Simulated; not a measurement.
# CoSe4SnCu2, revPBE: a self-consistent calculation at fixed positions

Program: an electronic-structure code (development build), plane waves with its own PAW datasets. The cell matches entry 1533615 of the Crystallography Open Database, at 1.033 times its volume per atom.

## Input

Lengths are in Å, energies in eV and positions fractional. Keys for the starting density, mixing and convergence are left out.

```yaml
crystal:
  lattice:
    - [0.0, 5.730009, 0.0]
    - [5.730009, 0.0, 0.0]
    - [2.865004, 2.865004, -5.719595]
  atoms:
    - { symbol: Co, position: [0.0, 0.0, 0.0] }
    - { symbol: Se, position: [0.3702, 0.3702, 0.7384] }
    - { symbol: Se, position: [0.6298, 0.1086, 0.2616] }
    - { symbol: Se, position: [0.8914, 0.8914, 0.7384] }
    - { symbol: Se, position: [0.1086, 0.6298, 0.2616] }
    - { symbol: Sn, position: [0.5, 0.5, 0.0] }
    - { symbol: Cu, position: [0.75, 0.25, 0.5] }
    - { symbol: Cu, position: [0.25, 0.75, 0.5] }
kpoints:
  mp_grid: { grid: [4, 4, 3], shift: [0.0, 0.0, 0.5] }
magnetization:
  spin_polarized: false
scf:
  occupations: { method: fermi_dirac }
  lower_state_search: "off"
hamiltonian:
  pseudopotentials: { kind: paw }
  xc: revpbe
basis:
  ecutwfc: 420
```

## Result

- Free energy: -46312.5032 eV per cell, -5789.0629 eV per atom (its zero depends on the PAW datasets)
- Energy extrapolated to zero smearing: -46312.3656 eV per cell
- Valence electrons: 133
- k-points at the start of the run: 17
- Spin: not polarised

Electrons near each atom are the smooth valence density's integral over a sphere (radii in Å: Co 1.39, Se 1.40, Sn 1.40, Cu 1.40). The spheres may overlap, only waves up to 11 Å⁻¹ are summed, and the values aren't ionic charges.

| Atom | Electrons |
|---|---|
| Co 1 | 16.42 |
| Se 2 | 15.08 |
| Se 3 | 15.08 |
| Se 4 | 15.08 |
| Se 5 | 15.08 |
| Sn 6 | 12.29 |
| Cu 7 | 18.52 |
| Cu 8 | 18.52 |

Long-wave Fourier components of the smooth valence density, as its integral over the cell times exp(-iG·r), in electrons:

| h k l | d, Å | Re | Im |
|---|---|---|---|
| 0 0 1 | 5.720 | -12.0 | 0.00 |
| 0 1 0 | 5.123 | 6.49 | 0.00 |
| 0 1 1 | 5.123 | 6.49 | 0.00 |
| 1 0 0 | 5.123 | 6.49 | 0.00 |
| 1 0 1 | 5.123 | 6.49 | 0.00 |
| 1 1 1 | 4.052 | -8.11 | 0.00 |
| 1 -1 0 | 4.052 | -8.11 | 0.00 |
| 1 1 2 | 3.306 | 52.2 | -45.8 |
| 1 1 0 | 3.306 | 52.2 | 45.8 |
| 1 -1 1 | 3.306 | 52.2 | 45.8 |
| 1 -1 -1 | 3.306 | 52.2 | -45.8 |
| 0 1 2 | 3.174 | 2.15 | 0.00 |
| 0 1 -1 | 3.174 | 2.15 | 0.00 |
| 1 0 2 | 3.174 | 2.15 | 0.00 |

This state isn't known to be the ground state.
